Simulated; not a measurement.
# Si2S2Sm2, PBE with spin-orbit coupling: a self-consistent calculation at fixed positions

Program: an electronic-structure code (development build), plane waves with its own PAW datasets. The cell is a known structure type with other elements put in, at an estimated volume. It was generated, and needn't be a real material.

## Input

Lengths are in Å, energies in eV and positions fractional. Keys for the starting density, mixing and convergence are left out.

```yaml
crystal:
  lattice:
    - [4.01873206, 0.0, 0.0]
    - [0.0, 4.01873206, 0.0]
    - [0.0, 0.0, 7.13549889]
  atoms:
    - { symbol: Si, position: [0.75, 0.25, 0.0] }
    - { symbol: Si, position: [0.25, 0.75, 0.0] }
    - { symbol: S, position: [0.25, 0.25, 0.6487] }
    - { symbol: S, position: [0.75, 0.75, 0.3513] }
    - { symbol: Sm, position: [0.25, 0.25, 0.2296], spin: 5, spin_axis: [0.97823, 0.12598, 0.16489] }
    - { symbol: Sm, position: [0.75, 0.75, 0.7704], spin: 5, spin_axis: [0.97823, 0.12598, 0.16489] }
kpoints:
  mp_grid: { grid: [5, 5, 3], shift: [0.0, 0.0, 0.0] }
magnetization:
  noncollinear: true
  spin_orbit: true
scf:
  occupations: { method: fermi_dirac, width: 0.012 }
hamiltonian:
  pseudopotentials: { kind: paw_fr }
  xc: pbe
basis:
  ecutwfc: 420
```

## Result

- Free energy: -19583.7712 eV per cell, -3263.9619 eV per atom (its zero depends on the PAW datasets)
- Energy extrapolated to zero smearing: -19583.7682 eV per cell
- Valence electrons: 52
- k-points at the start of the run: 75 (the crystal's symmetry wasn't imposed)
- Spin: spinor wavefunctions
- Total spin moment of the cell: about (0.0, 0.0, 0.0) μB

Electrons near each atom are the smooth valence density's integral over a sphere (radii in Å: Si 1.40, S 1.32, Sm 1.40). The spheres may overlap, only waves up to 11 Å⁻¹ are summed, and the values aren't ionic charges. The spin moments are the program's own, under a smooth weight round each atom that overlaps its neighbours', so an atom can show some of a neighbour's spin and they needn't add up to the total.

| Atom | Electrons | Spin moment (x, y, z), μB |
|---|---|---|
| Si 1 | 3.56 | 0.00, 0.00, 0.00 |
| Si 2 | 3.56 | 0.00, 0.00, 0.00 |
| S 3 | 5.24 | 0.05, -0.05, 0.00 |
| S 4 | 5.24 | -0.05, 0.05, 0.00 |
| Sm 5 | 14.06 | 3.55, -3.57, 0.01 |
| Sm 6 | 14.06 | -3.56, 3.56, 0.01 |

Long-wave Fourier components of the smooth valence density, as its integral over the cell times exp(-iG·r), in electrons:

| h k l | d, Å | Re | Im |
|---|---|---|---|
| 0 0 1 | 7.136 | 3.81 | 0.00 |
| 0 0 2 | 3.568 | -18.3 | 0.00 |
| 0 1 1 | 3.502 | -14.4 | 0.00 |
| 0 1 -1 | 3.502 | 14.4 | 0.00 |
| 1 0 1 | 3.502 | -14.4 | 0.00 |
| 1 0 -1 | 3.502 | 14.4 | 0.00 |
| 1 1 0 | 2.842 | -19.4 | 0.00 |
| 1 -1 0 | 2.842 | 19.4 | 0.00 |
| 0 1 2 | 2.668 | -7.99 | 0.00 |
| 0 1 -2 | 2.668 | 7.99 | 0.00 |
| 1 0 2 | 2.668 | -7.99 | 0.00 |
| 1 0 -2 | 2.668 | 7.99 | 0.00 |
| 1 1 1 | 2.640 | 1.76 | 0.00 |
| 1 1 -1 | 2.640 | 1.76 | 0.00 |

This state isn't known to be the ground state. An open f shell has many self-consistent states, and a run often ends in a higher one.
